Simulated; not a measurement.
# CH3Cl, PBE: a self-consistent calculation at fixed positions

Program: an electronic-structure code (development build), plane waves with its own PAW datasets. The system is an isolated atom, molecule or cluster in a periodic box.

## Input

Lengths are in Å, energies in eV and positions fractional. Keys for the starting density, mixing and convergence are left out.

```yaml
crystal:
  lattice:
    - [11.402846, 0.0, 0.0]
    - [0.0, 11.195324, 0.0]
    - [0.0, 0.0, 10.739509]
  atoms:
    - { symbol: C, position: [0.470865064, 0.492079384, 0.481097212] }
    - { symbol: H, position: [0.495724298, 0.412047422, 0.43470822] }
    - { symbol: H, position: [0.404548483, 0.534966959, 0.429535857] }
    - { symbol: Cl, position: [0.595451517, 0.587952578, 0.486028056] }
    - { symbol: H, position: [0.443954198, 0.472168441, 0.570464143] }
kpoints:
  mp_grid: { grid: [1, 1, 1], shift: [0.0, 0.0, 0.0] }
magnetization:
  spin_polarized: false
scf:
  occupations: { method: fixed }
  lower_state_search: "off"
hamiltonian:
  pseudopotentials: { kind: paw }
  xc: pbe
basis:
  ecutwfc: 420
```

## Result

- Free energy: -1379.1324 eV per cell, -275.8265 eV per atom (its zero depends on the PAW datasets)
- Valence electrons: 14
- k-points at the start of the run: 1
- Spin: not polarised

Electrons near each atom are the smooth valence density's integral over a sphere (radii in Å: C 1.06, H 0.66, Cl 1.28). The spheres may overlap, only waves up to 11 Å⁻¹ are summed, and the values aren't ionic charges.

| Atom | Electrons |
|---|---|
| C 1 | 4.61 |
| H 2 | 0.91 |
| H 3 | 0.92 |
| Cl 4 | 6.34 |
| H 5 | 0.95 |

Long-wave Fourier components of the smooth valence density, as its integral over the cell times exp(-iG·r), in electrons:

| h k l | d, Å | Re | Im |
|---|---|---|---|
| 1 0 0 | 11.403 | -11.9 | 2.30 |
| 0 1 0 | 11.195 | -12.2 | 2.94 |
| 0 0 1 | 10.739 | -13.0 | -1.41 |
| 1 1 0 | 7.989 | 8.56 | -3.83 |
| 1 -1 0 | 7.989 | 12.4 | 0.55 |
| 1 0 1 | 7.818 | 11.3 | -0.98 |
| 1 0 -1 | 7.818 | 11.0 | -3.39 |
| 0 1 1 | 7.750 | 11.6 | -1.55 |
| 0 1 -1 | 7.750 | 11.1 | -3.98 |
| 1 1 1 | 6.410 | -8.21 | 2.70 |
| 1 1 -1 | 6.410 | -7.71 | 4.57 |
| 1 -1 1 | 6.410 | -11.4 | -1.65 |
| 1 -1 -1 | 6.410 | -11.6 | 0.65 |
| 2 0 0 | 5.701 | 7.12 | -2.85 |

This state isn't known to be the ground state.
